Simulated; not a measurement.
# Ta2As2Te2, r2SCAN: a self-consistent calculation at fixed positions

Program: an electronic-structure code (development build), plane waves with its own PAW datasets. The cell is a known structure type with other elements put in, then strained and with its atoms displaced. It was generated, and needn't be a real material.

## Input

Lengths are in Å, energies in eV and positions fractional. Keys for the starting density, mixing and convergence are left out.

```yaml
crystal:
  lattice:
    - [-0.040353, 5.239426, 0.016722]
    - [3.616276, -0.027468, 0.041845]
    - [1.713043, 2.5856, -6.577987]
  atoms:
    - { symbol: Ta, position: [0.087891, 0.601764, 0.770698] }
    - { symbol: Ta, position: [0.881036, 0.390139, 0.228646] }
    - { symbol: As, position: [0.25181, 0.043762, 0.98745] }
    - { symbol: As, position: [0.751385, 0.978904, 0.004681] }
    - { symbol: Te, position: [0.272526, 0.269226, 0.430458] }
    - { symbol: Te, position: [0.711663, 0.686356, 0.56828] }
kpoints:
  mp_grid: { grid: [4, 5, 3], shift: [0.5, 0.0, 0.0] }
magnetization:
  spin_polarized: false
scf:
  occupations: { method: fermi_dirac, width: 0.034 }
  lower_state_search: "off"
hamiltonian:
  pseudopotentials: { kind: paw }
  xc: r2scan
basis:
  ecutwfc: 500
```

## Result

- Free energy: -43609.2718 eV per cell, -7268.2120 eV per atom (its zero depends on the PAW datasets)
- Energy extrapolated to zero smearing: -43609.2650 eV per cell
- Valence electrons: 88
- k-points at the start of the run: 30
- Spin: not polarised

Electrons near each atom are the smooth valence density's integral over a sphere (radii in Å: Ta 1.40, As 1.40, Te 1.40). The spheres may overlap, only waves up to 11 Å⁻¹ are summed, and the values aren't ionic charges.

| Atom | Electrons |
|---|---|
| Ta 1 | 11.21 |
| Ta 2 | 11.18 |
| As 3 | 14.29 |
| As 4 | 14.40 |
| Te 5 | 14.26 |
| Te 6 | 14.27 |

Long-wave Fourier components of the smooth valence density, as its integral over the cell times exp(-iG·r), in electrons:

| h k l | d, Å | Re | Im |
|---|---|---|---|
| 0 0 1 | 6.606 | 4.60 | 0.58 |
| 1 0 0 | 4.881 | 10.6 | 1.27 |
| 1 0 1 | 4.859 | 8.94 | 1.06 |
| 0 1 0 | 3.508 | 4.01 | -2.61 |
| 0 1 1 | 3.467 | 7.18 | -1.84 |
| 1 0 -1 | 3.382 | 3.64 | -0.11 |
| 1 0 2 | 3.360 | 6.24 | -0.07 |
| 0 0 2 | 3.303 | 20.4 | 1.10 |
| 1 -1 0 | 2.997 | 9.65 | -2.36 |
| 1 1 1 | 2.954 | 2.50 | 2.11 |
| 0 1 -1 | 2.826 | 35.9 | -0.11 |
| 0 1 2 | 2.763 | 35.7 | 1.24 |
| 1 -1 1 | 2.745 | -11.7 | 1.63 |
| 1 1 0 | 2.720 | -21.9 | -2.97 |

This state isn't known to be the ground state.
